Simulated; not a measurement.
# S8Ce4, PBE: a self-consistent calculation at fixed positions

Program: an electronic-structure code (development build), plane waves with its own PAW datasets. The cell is a known structure type with other elements put in, then strained and with its atoms displaced. It was generated, and needn't be a real material.

## Input

Lengths are in Å, energies in eV and positions fractional. Keys for the starting density, mixing and convergence are left out.

```yaml
crystal:
  lattice:
    - [7.78228, 0.162123, 0.055805]
    - [0.081061, 3.937903, 0.026434]
    - [0.056216, 0.053257, 8.006768]
  atoms:
    - { symbol: S, position: [0.108423, 0.192545, 0.501653] }
    - { symbol: S, position: [0.384008, 0.675828, 0.481292] }
    - { symbol: S, position: [0.890296, 0.850719, 0.496924] }
    - { symbol: S, position: [0.627266, 0.328814, 0.509709] }
    - { symbol: Ce, position: [0.130458, 0.732915, 0.780667] }
    - { symbol: Ce, position: [0.381952, 0.228441, 0.229018] }
    - { symbol: Ce, position: [0.871616, 0.268188, 0.229794] }
    - { symbol: Ce, position: [0.61421, 0.813733, 0.767283] }
    - { symbol: S, position: [0.120562, 0.726839, 0.126544] }
    - { symbol: S, position: [0.372855, 0.234846, 0.860122] }
    - { symbol: S, position: [0.865762, 0.236095, 0.865269] }
    - { symbol: S, position: [0.61747, 0.776432, 0.136471] }
kpoints:
  mp_grid: { grid: [3, 5, 3], shift: [0.5, 0.5, 0.0] }
magnetization:
  spin_polarized: false
scf:
  occupations: { method: fermi_dirac }
  lower_state_search: "off"
hamiltonian:
  pseudopotentials: { kind: paw }
  xc: pbe
basis:
  ecutwfc: 420
```

## Result

- Free energy: -33538.8037 eV per cell, -2794.9003 eV per atom (its zero depends on the PAW datasets)
- Energy extrapolated to zero smearing: -33538.3748 eV per cell
- Valence electrons: 96
- k-points at the start of the run: 23
- Spin: not polarised

Electrons near each atom are the smooth valence density's integral over a sphere (radii in Å: S 1.32, Ce 1.40). The spheres may overlap, only waves up to 11 Å⁻¹ are summed, and the values aren't ionic charges.

| Atom | Electrons |
|---|---|
| S 1 | 5.39 |
| S 2 | 5.38 |
| S 3 | 5.42 |
| S 4 | 5.39 |
| Ce 5 | 9.36 |
| Ce 6 | 9.39 |
| Ce 7 | 9.37 |
| Ce 8 | 9.41 |
| S 9 | 5.42 |
| S 10 | 5.50 |
| S 11 | 5.40 |
| S 12 | 5.46 |

Long-wave Fourier components of the smooth valence density, as its integral over the cell times exp(-iG·r), in electrons:

| h k l | d, Å | Re | Im |
|---|---|---|---|
| 0 0 1 | 8.006 | -1.31 | -0.17 |
| 1 0 0 | 7.777 | -0.87 | 0.12 |
| 1 0 1 | 5.617 | 0.47 | -0.98 |
| 1 0 -1 | 5.540 | -0.56 | -0.75 |
| 0 0 2 | 4.003 | -12.8 | 1.01 |
| 0 1 0 | 3.935 | 2.89 | -0.96 |
| 2 0 0 | 3.888 | 2.54 | 0.04 |
| 1 0 2 | 3.579 | 3.12 | 0.38 |
| 1 1 0 | 3.571 | 2.15 | 1.77 |
| 0 1 1 | 3.550 | -11.3 | 2.77 |
| 1 0 -2 | 3.539 | 0.49 | -0.34 |
| 2 0 1 | 3.517 | 12.0 | -1.09 |
| 0 1 -1 | 3.514 | 12.2 | -1.24 |
| 2 0 -1 | 3.479 | -14.7 | 0.27 |

This state isn't known to be the ground state.
